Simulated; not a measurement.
# Hg2Cl8PdRb2, PBE: a self-consistent calculation at fixed positions

Program: an electronic-structure code (development build), plane waves with its own PAW datasets. The cell is strained, with displaced atoms. It was generated, and needn't be a real material.

## Input

Lengths are in Å, energies in eV and positions fractional. Keys for the starting density, mixing and convergence are left out.

```yaml
crystal:
  lattice:
    - [5.6541, 3.268768, 0.174721]
    - [5.698433, -3.343199, -0.039992]
    - [3.220189, -0.312888, -8.985593]
  atoms:
    - { symbol: Hg, position: [0.145515, 0.12805, 0.592165] }
    - { symbol: Hg, position: [0.851078, 0.877751, 0.392354] }
    - { symbol: Cl, position: [0.960449, 0.894285, 0.705851] }
    - { symbol: Cl, position: [0.078218, 0.072316, 0.314915] }
    - { symbol: Cl, position: [0.878936, 0.398927, 0.846733] }
    - { symbol: Cl, position: [0.590734, 0.13954, 0.130631] }
    - { symbol: Cl, position: [0.118146, 0.60937, 0.145893] }
    - { symbol: Cl, position: [0.354016, 0.921893, 0.875712] }
    - { symbol: Pd, position: [0.027832, 0.938059, 0.00414] }
    - { symbol: Rb, position: [0.366884, 0.365554, 0.833757] }
    - { symbol: Rb, position: [0.636367, 0.623253, 0.169288] }
    - { symbol: Cl, position: [0.320431, 0.344158, 0.497545] }
    - { symbol: Cl, position: [0.653294, 0.626412, 0.497867] }
kpoints:
  mp_grid: { grid: [3, 3, 2], shift: [0.0, 0.5, 0.5] }
magnetization:
  spin_polarized: false
scf:
  occupations: { method: fermi_dirac }
  lower_state_search: "off"
hamiltonian:
  pseudopotentials: { kind: paw }
  xc: pbe
basis:
  ecutwfc: 420
```

## Result

- Free energy: -49781.0815 eV per cell, -3829.3140 eV per atom (its zero depends on the PAW datasets)
- Energy extrapolated to zero smearing: -49781.0788 eV per cell
- Valence electrons: 132
- k-points at the start of the run: 9
- Spin: not polarised

Electrons near each atom are the smooth valence density's integral over a sphere (radii in Å: Hg 1.40, Cl 1.28, Pd 1.40, Rb 1.40). The spheres may overlap, only waves up to 11 Å⁻¹ are summed, and the values aren't ionic charges.

| Atom | Electrons |
|---|---|
| Hg 1 | 18.84 |
| Hg 2 | 18.56 |
| Cl 3 | 6.27 |
| Cl 4 | 6.27 |
| Cl 5 | 6.17 |
| Cl 6 | 6.18 |
| Cl 7 | 6.47 |
| Cl 8 | 6.38 |
| Pd 9 | 17.58 |
| Rb 10 | 7.50 |
| Rb 11 | 7.48 |
| Cl 12 | 6.43 |
| Cl 13 | 6.19 |

Long-wave Fourier components of the smooth valence density, as its integral over the cell times exp(-iG·r), in electrons:

| h k l | d, Å | Re | Im |
|---|---|---|---|
| 0 0 1 | 9.009 | -5.94 | -1.84 |
| 1 0 0 | 5.645 | 31.9 | -5.52 |
| 0 1 0 | 5.600 | 31.2 | 3.99 |
| 1 1 1 | 5.459 | 34.6 | 5.10 |
| 1 1 0 | 5.366 | 8.61 | 2.44 |
| 0 1 1 | 5.324 | 12.5 | 5.43 |
| 1 0 1 | 5.055 | 15.3 | -1.26 |
| 1 0 -1 | 4.552 | -22.5 | -2.88 |
| 0 0 2 | 4.504 | 17.0 | 1.53 |
| 0 1 -1 | 4.338 | -20.5 | 6.98 |
| 1 1 2 | 4.187 | -8.97 | -1.58 |
| 1 1 -1 | 4.064 | 0.97 | 5.58 |
| 0 1 2 | 3.974 | 3.17 | 4.52 |
| 1 0 2 | 3.739 | -3.46 | -4.12 |

This state isn't known to be the ground state.
